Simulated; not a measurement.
# AlN2C2S2, PBE: a self-consistent calculation at fixed positions

Program: an electronic-structure code (development build), plane waves with its own PAW datasets. The cell is a known structure type with other elements put in, then strained and with its atoms displaced. It was generated, and needn't be a real material.

## Input

Lengths are in Å, energies in eV and positions fractional. Keys for the starting density, mixing and convergence are left out.

```yaml
crystal:
  lattice:
    - [-0.08404, 3.613967, 0.051228]
    - [5.401068, -1.928983, 0.106477]
    - [1.743511, -0.126248, -5.873149]
  atoms:
    - { symbol: Al, position: [0.00361, 0.001734, 0.998803] }
    - { symbol: "N", position: [0.869374, 0.736738, 0.826077] }
    - { symbol: "N", position: [0.134514, 0.265144, 0.17277] }
    - { symbol: C, position: [0.756421, 0.52242, 0.795411] }
    - { symbol: C, position: [0.237037, 0.472488, 0.209437] }
    - { symbol: S, position: [0.619729, 0.241727, 0.742952] }
    - { symbol: S, position: [0.371787, 0.754785, 0.251933] }
kpoints:
  mp_grid: { grid: [5, 4, 3], shift: [0.0, 0.5, 0.5] }
magnetization:
  spin_polarized: false
scf:
  occupations: { method: fermi_dirac }
  lower_state_search: "off"
hamiltonian:
  pseudopotentials: { kind: paw }
  xc: pbe
basis:
  ecutwfc: 420
```

## Result

- Free energy: -3610.3549 eV per cell, -515.7650 eV per atom (its zero depends on the PAW datasets)
- Energy extrapolated to zero smearing: -3610.3076 eV per cell
- Valence electrons: 33
- k-points at the start of the run: 30
- Spin: not polarised

Electrons near each atom are the smooth valence density's integral over a sphere (radii in Å: Al 1.40, N 1.02, C 1.06, S 1.32). The spheres may overlap, only waves up to 11 Å⁻¹ are summed, and the values aren't ionic charges.

| Atom | Electrons |
|---|---|
| Al 1 | 2.45 |
| N 2 | 5.29 |
| N 3 | 5.35 |
| C 4 | 4.74 |
| C 5 | 4.84 |
| S 6 | 5.77 |
| S 7 | 5.80 |

Long-wave Fourier components of the smooth valence density, as its integral over the cell times exp(-iG·r), in electrons:

| h k l | d, Å | Re | Im |
|---|---|---|---|
| 0 0 1 | 5.912 | 7.58 | 0.00 |
| 0 1 0 | 5.173 | -5.14 | -0.10 |
| 0 1 1 | 4.518 | -0.77 | 0.23 |
| 0 1 -1 | 3.471 | 0.13 | -0.07 |
| 1 -1 0 | 3.447 | 1.69 | -0.10 |
| 1 0 0 | 3.371 | 1.60 | -0.20 |
| 1 -1 -1 | 3.140 | -9.88 | -0.07 |
| 1 0 1 | 3.002 | -9.60 | -0.17 |
| 0 0 2 | 2.956 | -12.0 | -0.07 |
| 0 1 2 | 2.913 | -1.74 | -0.05 |
| 1 0 -1 | 2.859 | 14.1 | 0.07 |
| 1 -1 1 | 2.839 | 13.9 | 0.04 |
| 0 2 1 | 2.634 | 0.95 | 0.07 |
| 0 2 0 | 2.586 | -6.18 | 0.09 |

This state isn't known to be the ground state.
